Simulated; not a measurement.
# YbGe2Pd2, PBE: a self-consistent calculation at fixed positions

Program: an electronic-structure code (development build), plane waves with its own PAW datasets. The cell is strained, with displaced atoms. It was generated, and needn't be a real material.

## Input

Lengths are in Å, energies in eV and positions fractional. Keys for the starting density, mixing and convergence are left out.

```yaml
crystal:
  lattice:
    - [0.064491, 4.304531, -0.037945]
    - [4.338969, 0.064491, 0.013241]
    - [2.186275, 2.228801, -5.10073]
  atoms:
    - { symbol: Yb, position: [0.997595, 0.003386, 0.000725] }
    - { symbol: Ge, position: [0.389935, 0.385796, 0.238583] }
    - { symbol: Ge, position: [0.623462, 0.60575, 0.753844] }
    - { symbol: Pd, position: [0.744411, 0.259564, 0.485962] }
    - { symbol: Pd, position: [0.245696, 0.746306, 0.499938] }
kpoints:
  mp_grid: { grid: [5, 5, 4], shift: [0.0, 0.5, 0.5] }
magnetization:
  spin_polarized: false
scf:
  occupations: { method: cold, width: 0.1369 }
  lower_state_search: "off"
hamiltonian:
  pseudopotentials: { kind: paw }
  xc: pbe
basis:
  ecutwfc: 420
```

## Result

- Free energy: -36334.0823 eV per cell, -7266.8165 eV per atom (its zero depends on the PAW datasets)
- Energy extrapolated to zero smearing: -36334.1452 eV per cell
- Valence electrons: 88
- k-points at the start of the run: 50
- Spin: not polarised

Electrons near each atom are the smooth valence density's integral over a sphere (radii in Å: Yb 1.40, Ge 1.40, Pd 1.40). The spheres may overlap, only waves up to 11 Å⁻¹ are summed, and the values aren't ionic charges.

| Atom | Electrons |
|---|---|
| Yb 1 | 21.97 |
| Ge 2 | 13.21 |
| Ge 3 | 13.18 |
| Pd 4 | 17.42 |
| Pd 5 | 17.42 |

Long-wave Fourier components of the smooth valence density, as its integral over the cell times exp(-iG·r), in electrons:

| h k l | d, Å | Re | Im |
|---|---|---|---|
| 0 0 1 | 5.088 | -8.94 | -1.43 |
| 0 1 0 | 3.999 | 0.61 | -0.84 |
| 1 0 1 | 3.988 | 4.59 | 0.59 |
| 0 1 1 | 3.981 | 3.87 | -1.25 |
| 1 0 0 | 3.938 | 2.28 | 0.97 |
| 1 1 1 | 3.101 | 12.4 | -1.39 |
| 1 -1 0 | 3.010 | 12.4 | -1.90 |
| 1 0 2 | 2.687 | 25.6 | -0.08 |
| 0 1 -1 | 2.680 | 27.9 | -0.34 |
| 0 1 2 | 2.663 | 28.8 | 0.54 |
| 1 1 2 | 2.658 | 35.1 | 1.86 |
| 1 0 -1 | 2.641 | 25.5 | -0.43 |
| 1 1 0 | 2.639 | 38.5 | 0.14 |
| 1 -1 1 | 2.610 | 37.0 | 2.34 |

This state isn't known to be the ground state.
